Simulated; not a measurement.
# SbNi2Li3O6, r2SCAN: a self-consistent calculation at fixed positions

Program: an electronic-structure code (development build), plane waves with its own PAW datasets. The cell is a slab in vacuum. It was generated, and needn't be a real material.

## Input

Lengths are in Å, energies in eV and positions fractional. Keys for the starting density, mixing and convergence are left out.

```yaml
crystal:
  lattice:
    - [5.210512, 0.0, 0.0]
    - [1.049176, -5.242564, 0.0]
    - [0.0, 0.0, 15.206796]
  atoms:
    - { symbol: Sb, position: [0.144695, 0.063733, 0.084959] }
    - { symbol: Ni, position: [0.115016, 0.234812, 0.266135] }
    - { symbol: Ni, position: [0.608971, 0.149539, 0.171007] }
    - { symbol: Li, position: [0.401838, 0.546889, 0.033462] }
    - { symbol: Li, position: [0.899574, 0.637492, 0.124924] }
    - { symbol: Li, position: [0.384984, 0.724414, 0.22269] }
    - { symbol: O, position: [0.035579, 0.793768, 0.013916] }
    - { symbol: O, position: [0.265888, 0.347188, 0.160292] }
    - { symbol: O, position: [0.459652, 0.884255, 0.122209] }
    - { symbol: O, position: [0.777583, 0.442024, 0.247359] }
    - { symbol: O, position: [0.731481, 0.295688, 0.05719] }
    - { symbol: O, position: [0.012387, 0.971789, 0.200665] }
kpoints:
  mp_grid: { grid: [4, 4, 1], shift: [0.5, 0.5, 0.0] }
magnetization:
  spin_polarized: false
scf:
  occupations: { method: fermi_dirac }
  lower_state_search: "off"
hamiltonian:
  pseudopotentials: { kind: paw }
  xc: r2scan
basis:
  ecutwfc: 500
```

## Result

- Free energy: -22211.6172 eV per cell, -1850.9681 eV per atom (its zero depends on the PAW datasets)
- Energy extrapolated to zero smearing: -22211.4770 eV per cell
- Valence electrons: 96
- k-points at the start of the run: 8
- Spin: not polarised

Electrons near each atom are the smooth valence density's integral over a sphere (radii in Å: Sb 1.40, Ni 1.38, Li 1.40, O 0.95). The spheres may overlap, only waves up to 11 Å⁻¹ are summed, and the values aren't ionic charges.

| Atom | Electrons |
|---|---|
| Sb 1 | 13.80 |
| Ni 2 | 17.82 |
| Ni 3 | 17.85 |
| Li 4 | 2.84 |
| Li 5 | 2.85 |
| Li 6 | 3.13 |
| O 7 | 5.61 |
| O 8 | 5.70 |
| O 9 | 5.87 |
| O 10 | 5.51 |
| O 11 | 5.53 |
| O 12 | 5.74 |

Long-wave Fourier components of the smooth valence density, as the integral over the cell of the density times exp(-iG·r), in electrons:

| h k l | d, Å | Re | Im |
|---|---|---|---|
| 0 0 1 | 15.207 | 45.5 | -69.5 |
| 0 0 2 | 7.603 | -22.2 | -46.6 |
| 0 1 0 | 5.243 | 19.0 | -30.6 |
| 1 0 0 | 5.109 | 10.6 | -8.46 |
| 0 0 3 | 5.069 | -18.3 | 1.55 |
| 0 1 1 | 4.956 | -16.2 | -18.2 |
| 0 1 -1 | 4.956 | 42.6 | 7.84 |
| 1 0 1 | 4.843 | -4.86 | -8.66 |
| 1 0 -1 | 4.843 | 6.39 | 3.48 |
| 0 1 2 | 4.316 | -11.3 | 5.62 |
| 0 1 -2 | 4.316 | 10.1 | 39.7 |
| 1 0 2 | 4.241 | -2.17 | 8.81 |
| 1 0 -2 | 4.241 | -1.92 | -7.07 |
| 1 1 0 | 4.081 | 3.33 | -9.47 |

This state isn't known to be the ground state. Spin polarisation was switched off, and a magnetic state may lie much lower.
